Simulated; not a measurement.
# NbNiN2, r2SCAN with spin-orbit coupling: a self-consistent calculation at fixed positions

Program: an electronic-structure code (development build), plane waves with its own PAW datasets. The cell is a known structure type with other elements put in, at an estimated volume. It was generated, and needn't be a real material.

## Input

Lengths are in Å, energies in eV and positions fractional. Keys for the starting density, mixing and convergence are left out.

```yaml
crystal:
  lattice:
    - [3.025923, 0.0, 0.0]
    - [-1.512961, 2.62053, 0.0]
    - [0.0, -1.747017, 5.608638]
  atoms:
    - { symbol: Nb, position: [0.5, 0.0, 0.5], spin: 1, spin_axis: [0.0, -0.29739, 0.95475] }
    - { symbol: Ni, position: [0.0, 0.0, 0.0], spin: -2, spin_axis: [0.0, -0.29739, 0.95475] }
    - { symbol: "N", position: [0.119, 0.238, 0.357] }
    - { symbol: "N", position: [0.881, 0.762, 0.643] }
kpoints:
  mp_grid: { grid: [7, 7, 3], shift: [0.0, 0.5, 0.0] }
magnetization:
  noncollinear: true
  spin_orbit: true
scf:
  occupations: { method: fermi_dirac }
hamiltonian:
  pseudopotentials: { kind: paw_fr }
  xc: r2scan
basis:
  ecutwfc: 500
```

## Result

- Free energy: -11170.9618 eV per cell, -2792.7404 eV per atom (its zero depends on the PAW datasets)
- Energy extrapolated to zero smearing: -11170.9307 eV per cell
- Valence electrons: 41
- k-points at the start of the run: 44
- Spin: spinor wavefunctions
- Total spin moment of the cell: about (0.0, 0.3, -0.9) μB

Electrons near each atom are the smooth valence density's integral over a sphere (radii in Å: Nb 1.40, Ni 1.38, N 1.02). The spheres may overlap, only waves up to 11 Å⁻¹ are summed, and the values aren't ionic charges. The spin moments are the program's own, under a smooth weight round each atom that overlaps its neighbours', so an atom can show some of a neighbour's spin and they needn't add up to the total.

| Atom | Electrons | Spin moment (x, y, z), μB |
|---|---|---|
| Nb 1 | 13.01 | 0.00, 0.00, 0.00 |
| Ni 2 | 17.43 | 0.00, 0.28, -0.89 |
| N 3 | 5.39 | 0.00, 0.02, -0.06 |
| N 4 | 5.39 | 0.00, 0.02, -0.06 |

Long-wave Fourier components of the smooth valence density, as its integral over the cell times exp(-iG·r), in electrons:

| h k l | d, Å | Re | Im |
|---|---|---|---|
| 0 0 1 | 5.609 | 0.31 | 0.00 |
| 0 0 2 | 2.804 | 17.9 | 0.00 |
| 0 1 -1 | 2.589 | 11.5 | 0.00 |
| 1 0 0 | 2.589 | 11.5 | 0.00 |
| 1 -1 0 | 2.589 | 11.5 | 0.00 |
| 0 1 0 | 2.502 | 18.1 | 0.00 |
| 1 0 -1 | 2.502 | 18.1 | 0.00 |
| 1 -1 1 | 2.502 | 18.1 | 0.00 |
| 0 1 -2 | 2.224 | 10.9 | 0.00 |
| 1 0 1 | 2.224 | 10.9 | 0.00 |
| 1 -1 -1 | 2.224 | 10.9 | 0.00 |
| 0 1 1 | 2.068 | 3.02 | 0.00 |
| 1 0 -2 | 2.068 | 3.00 | 0.00 |
| 1 -1 2 | 2.068 | 3.00 | 0.00 |

This state isn't known to be the ground state.
